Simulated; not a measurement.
# Yb4Rh4In4, PBE: a self-consistent calculation at fixed positions

Program: an electronic-structure code (development build), plane waves with its own PAW datasets. The cell matches entry 1534750 of the Crystallography Open Database, at 1.034 times its volume per atom.

## Input

Lengths are in Å, energies in eV and positions fractional. Keys for the starting density, mixing and convergence are left out.

```yaml
crystal:
  lattice:
    - [7.007013, 0.0, 0.0]
    - [0.0, 4.187623, 0.0]
    - [0.0, 0.0, 8.585588]
  atoms:
    - { symbol: Yb, position: [0.03783, 0.25, 0.82389] }
    - { symbol: Yb, position: [0.46217, 0.75, 0.32389] }
    - { symbol: Yb, position: [0.53783, 0.25, 0.67611] }
    - { symbol: Yb, position: [0.96217, 0.75, 0.17611] }
    - { symbol: Rh, position: [0.747, 0.25, 0.36568] }
    - { symbol: Rh, position: [0.753, 0.75, 0.86568] }
    - { symbol: Rh, position: [0.247, 0.25, 0.13432] }
    - { symbol: Rh, position: [0.253, 0.75, 0.63432] }
    - { symbol: In, position: [0.1425, 0.25, 0.441] }
    - { symbol: In, position: [0.3575, 0.75, 0.941] }
    - { symbol: In, position: [0.6425, 0.25, 0.059] }
    - { symbol: In, position: [0.8575, 0.75, 0.559] }
kpoints:
  mp_grid: { grid: [3, 4, 2], shift: [0.0, 0.5, 0.5] }
magnetization:
  spin_polarized: false
scf:
  occupations: { method: fermi_dirac }
  lower_state_search: "off"
hamiltonian:
  pseudopotentials: { kind: paw }
  xc: pbe
basis:
  ecutwfc: 420
```

## Result

- Free energy: -103190.3932 eV per cell, -8599.1994 eV per atom (its zero depends on the PAW datasets)
- Energy extrapolated to zero smearing: -103190.1081 eV per cell
- Valence electrons: 216
- k-points at the start of the run: 4
- Spin: not polarised

Electrons near each atom are the smooth valence density's integral over a sphere (radii in Å: Yb 1.40, Rh 1.40, In 1.40). The spheres may overlap, only waves up to 11 Å⁻¹ are summed, and the values aren't ionic charges.

| Atom | Electrons |
|---|---|
| Yb 1 | 22.08 |
| Yb 2 | 22.08 |
| Yb 3 | 22.08 |
| Yb 4 | 22.08 |
| Rh 5 | 16.30 |
| Rh 6 | 16.30 |
| Rh 7 | 16.30 |
| Rh 8 | 16.30 |
| In 9 | 11.62 |
| In 10 | 11.62 |
| In 11 | 11.62 |
| In 12 | 11.62 |

Long-wave Fourier components of the smooth valence density, as its integral over the cell times exp(-iG·r), in electrons:

| h k l | d, Å | Re | Im |
|---|---|---|---|
| 1 0 1 | 5.429 | 12.1 | 0.00 |
| 1 0 -1 | 5.429 | 12.1 | 0.00 |
| 0 0 2 | 4.293 | -24.4 | 0.00 |
| 0 1 1 | 3.764 | 15.1 | 0.00 |
| 0 1 -1 | 3.764 | -15.1 | 0.00 |
| 1 0 2 | 3.660 | -17.0 | 0.00 |
| 1 0 -2 | 3.660 | 17.0 | 0.00 |
| 2 0 0 | 3.503 | 7.57 | 0.00 |
| 1 1 1 | 3.316 | -14.3 | 0.00 |
| 1 1 -1 | 3.316 | -14.3 | 0.00 |
| 1 -1 1 | 3.316 | 14.3 | 0.00 |
| 1 -1 -1 | 3.316 | 14.3 | 0.00 |
| 2 0 1 | 3.244 | 15.4 | 0.00 |
| 2 0 -1 | 3.244 | -15.4 | 0.00 |

This state isn't known to be the ground state.
